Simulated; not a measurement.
# HoO3, PBE: a self-consistent calculation at fixed positions

Program: an electronic-structure code (development build), plane waves with its own PAW datasets. The system is an isolated atom, molecule or cluster in a periodic box.

## Input

Lengths are in Å, energies in eV and positions fractional. Keys for the starting density, mixing and convergence are left out.

```yaml
crystal:
  lattice:
    - [12.263761, 0.0, 0.0]
    - [0.0, 12.263761, 0.0]
    - [0.0, 0.0, 12.263761]
  atoms:
    - { symbol: Ho, position: [0.5, 0.5, 0.5], spin: 4 }
    - { symbol: O, position: [0.674330547, 0.5, 0.57161792] }
    - { symbol: O, position: [0.412834726, 0.650974683, 0.57161792] }
    - { symbol: O, position: [0.412834726, 0.349025317, 0.57161792] }
kpoints:
  mp_grid: { grid: [1, 1, 1], shift: [0.0, 0.0, 0.0] }
magnetization:
  spin_polarized: true
scf:
  occupations: { method: fermi_dirac }
hamiltonian:
  pseudopotentials: { kind: paw }
  xc: pbe
basis:
  ecutwfc: 420
```

## Result

- Free energy: -13013.6149 eV per cell, -3253.4037 eV per atom (its zero depends on the PAW datasets)
- Energy extrapolated to zero smearing: -13013.5306 eV per cell
- Valence electrons: 39
- k-points at the start of the run: 1 (the crystal's symmetry wasn't imposed)
- Spin: collinear
- Total spin moment of the cell: about 7.0 μB

Electrons near each atom are the smooth valence density's integral over a sphere (radii in Å: Ho 1.40, O 0.95). The spheres may overlap, only waves up to 11 Å⁻¹ are summed, and the values aren't ionic charges. The spin moments are the program's own, from other spheres that don't overlap.

| Atom | Electrons | Spin moment, μB |
|---|---|---|
| Ho 1 | 18.78 | 3.65 |
| O 2 | 5.28 | 0.99 |
| O 3 | 5.28 | 0.99 |
| O 4 | 5.28 | 0.99 |

Long-wave Fourier components of the smooth valence density, as its integral over the cell times exp(-iG·r), in electrons:

| h k l | d, Å | Re | Im |
|---|---|---|---|
| 0 0 1 | 12.264 | -36.2 | 8.27 |
| 0 1 0 | 12.264 | -32.8 | 0.00 |
| 1 0 0 | 12.264 | -32.7 | -0.95 |
| 0 1 1 | 8.672 | 30.7 | -5.82 |
| 0 1 -1 | 8.672 | 30.7 | 5.83 |
| 1 0 1 | 8.672 | 31.1 | -4.98 |
| 1 0 -1 | 8.672 | 30.3 | 6.66 |
| 1 1 0 | 8.672 | 27.6 | -1.74 |
| 1 -1 0 | 8.672 | 27.6 | -1.72 |
| 1 1 1 | 7.080 | -25.4 | 5.35 |
| 1 1 -1 | 7.080 | -26.8 | -2.29 |
| 1 -1 1 | 7.080 | -25.4 | 5.32 |
| 1 -1 -1 | 7.080 | -26.8 | -2.31 |
| 0 0 2 | 6.132 | 28.9 | -13.8 |

This state isn't known to be the ground state.
